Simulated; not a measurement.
# Sb2Cd2Cl2S4, a composed functional: a self-consistent calculation at fixed positions

Program: an electronic-structure code (development build), plane waves with its own PAW datasets. The cell is a known structure type with other elements put in, at an estimated volume. It was generated, and needn't be a real material.

## Input

Lengths are in Å, energies in eV and positions fractional. Keys for the starting density, mixing and convergence are left out.

```yaml
crystal:
  lattice:
    - [0.0, 3.920578, 0.0]
    - [6.451849, -1.960289, 0.0]
    - [0.186654, 0.0, -9.633581]
  atoms:
    - { symbol: Sb, position: [0.28673, 0.57346, 0.31185] }
    - { symbol: Sb, position: [0.71327, 0.42654, 0.68815] }
    - { symbol: Cd, position: [0.0, 0.0, 0.0] }
    - { symbol: Cd, position: [0.0, 0.0, 0.5] }
    - { symbol: Cl, position: [0.36487, 0.72974, 0.92411] }
    - { symbol: Cl, position: [0.63513, 0.27026, 0.07589] }
    - { symbol: S, position: [0.35424, 0.70848, 0.54971] }
    - { symbol: S, position: [0.64576, 0.29152, 0.45029] }
    - { symbol: S, position: [0.91539, 0.83078, 0.25877] }
    - { symbol: S, position: [0.08461, 0.16922, 0.74123] }
kpoints:
  mp_grid: { grid: [5, 3, 2], shift: [0.0, 0.5, 0.0] }
magnetization:
  spin_polarized: false
scf:
  occupations: { method: fermi_dirac, width: 0.1025 }
  lower_state_search: "off"
hamiltonian:
  pseudopotentials: { kind: paw }
  xc: { exchange: { pbe: 0.59, b88: 0.41 }, correlation: pbe }
total_charge: -1
basis:
  ecutwfc: 420
```

## Result

- Free energy: -35283.4360 eV per cell, -3528.3436 eV per atom (its zero depends on the PAW datasets)
- Energy extrapolated to zero smearing: -35283.3860 eV per cell
- Valence electrons: 109
- k-points at the start of the run: 16
- Spin: not polarised

Electrons near each atom are the smooth valence density's integral over a sphere (radii in Å: Sb 1.40, Cd 1.40, Cl 1.28, S 1.32). The spheres may overlap, only waves up to 11 Å⁻¹ are summed, and the values aren't ionic charges.

| Atom | Electrons |
|---|---|
| Sb 1 | 13.02 |
| Sb 2 | 13.02 |
| Cd 3 | 18.59 |
| Cd 4 | 18.73 |
| Cl 5 | 6.20 |
| Cl 6 | 6.20 |
| S 7 | 5.36 |
| S 8 | 5.36 |
| S 9 | 5.36 |
| S 10 | 5.36 |

Long-wave Fourier components of the smooth valence density, as its integral over the cell times exp(-iG·r), in electrons:

| h k l | d, Å | Re | Im |
|---|---|---|---|
| 0 0 1 | 9.634 | -10.1 | 0.00 |
| 0 1 0 | 6.451 | 13.6 | 0.00 |
| 0 1 1 | 5.409 | 19.3 | 0.00 |
| 0 1 -1 | 5.313 | -1.22 | 0.00 |
| 0 0 2 | 4.817 | 21.5 | 0.00 |
| 0 1 2 | 3.896 | 27.9 | 0.00 |
| 0 1 -2 | 3.824 | 48.9 | 0.00 |
| 1 0 0 | 3.751 | 21.5 | 0.00 |
| 1 -1 0 | 3.751 | 21.5 | 0.00 |
| 1 0 1 | 3.502 | -9.77 | 0.00 |
| 1 -1 -1 | 3.502 | -9.77 | 0.00 |
| 1 0 -1 | 3.489 | 10.1 | 0.00 |
| 1 -1 1 | 3.489 | 10.1 | 0.00 |
| 0 2 0 | 3.225 | 23.5 | 0.00 |

This state isn't known to be the ground state.
